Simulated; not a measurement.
# O6CoNa2H6, r2SCAN: a self-consistent calculation at fixed positions

Program: an electronic-structure code (development build), plane waves with its own PAW datasets. The cell is a known structure type with other elements put in, at an estimated volume. It was generated, and needn't be a real material.

## Input

Lengths are in Å, energies in eV and positions fractional. Keys for the starting density, mixing and convergence are left out.

```yaml
crystal:
  lattice:
    - [2.851221, 4.938456, 0.0]
    - [-2.851221, 4.938456, 0.0]
    - [0.0, 0.0, 4.650165]
  atoms:
    - { symbol: O, position: [0.296, 0.727, 0.256] }
    - { symbol: O, position: [0.977, 0.296, 0.256] }
    - { symbol: O, position: [0.727, 0.977, 0.256] }
    - { symbol: O, position: [0.704, 0.273, 0.744] }
    - { symbol: O, position: [0.023, 0.704, 0.744] }
    - { symbol: O, position: [0.273, 0.023, 0.744] }
    - { symbol: Co, position: [0.0, 0.0, 0.0] }
    - { symbol: Na, position: [0.3333, 0.3334, 0.0] }
    - { symbol: Na, position: [0.6667, 0.6666, 0.0] }
    - { symbol: H, position: [0.346, 0.803, 0.404] }
    - { symbol: H, position: [0.851, 0.346, 0.404] }
    - { symbol: H, position: [0.803, 0.851, 0.404] }
    - { symbol: H, position: [0.654, 0.197, 0.596] }
    - { symbol: H, position: [0.149, 0.654, 0.596] }
    - { symbol: H, position: [0.197, 0.149, 0.596] }
kpoints:
  mp_grid: { grid: [4, 4, 4], shift: [0.0, 0.0, 0.0] }
magnetization:
  spin_polarized: false
scf:
  occupations: { method: fermi_dirac }
  lower_state_search: "off"
hamiltonian:
  pseudopotentials: { kind: paw }
  xc: r2scan
basis:
  ecutwfc: 500
```

## Result

- Free energy: -11617.1526 eV per cell, -774.4768 eV per atom (its zero depends on the PAW datasets)
- Energy extrapolated to zero smearing: -11617.0435 eV per cell
- Valence electrons: 77
- k-points at the start of the run: 36
- Spin: not polarised

Electrons near each atom are the smooth valence density's integral over a sphere (radii in Å: O 0.95, Co 1.39, Na 1.40, H 0.66). The spheres may overlap, only waves up to 11 Å⁻¹ are summed, and the values aren't ionic charges.

| Atom | Electrons |
|---|---|
| O 1 | 5.85 |
| O 2 | 5.85 |
| O 3 | 5.85 |
| O 4 | 5.85 |
| O 5 | 5.85 |
| O 6 | 5.85 |
| Co 7 | 16.83 |
| Na 8 | 8.43 |
| Na 9 | 8.43 |
| H 10 | 1.16 |
| H 11 | 1.16 |
| H 12 | 1.16 |
| H 13 | 1.16 |
| H 14 | 1.16 |
| H 15 | 1.16 |

Long-wave Fourier components of the smooth valence density, as its integral over the cell times exp(-iG·r), in electrons:

| h k l | d, Å | Re | Im |
|---|---|---|---|
| 0 1 0 | 4.939 | 13.6 | 0.00 |
| 1 0 0 | 4.939 | 13.6 | 0.00 |
| 1 1 0 | 4.939 | 13.6 | 0.00 |
| 0 0 1 | 4.650 | 25.2 | 0.00 |
| 0 1 1 | 3.385 | 7.71 | 0.00 |
| 0 1 -1 | 3.385 | 3.13 | 0.00 |
| 1 0 1 | 3.385 | 7.72 | 0.00 |
| 1 0 -1 | 3.385 | 3.14 | 0.00 |
| 1 1 1 | 3.385 | 3.14 | 0.00 |
| 1 1 -1 | 3.385 | 7.72 | 0.00 |
| 1 -1 0 | 2.851 | 12.5 | 0.00 |
| 1 2 0 | 2.851 | 12.5 | 0.00 |
| 2 1 0 | 2.851 | 12.5 | 0.00 |
| 0 2 0 | 2.469 | -2.67 | 0.00 |

This state isn't known to be the ground state.
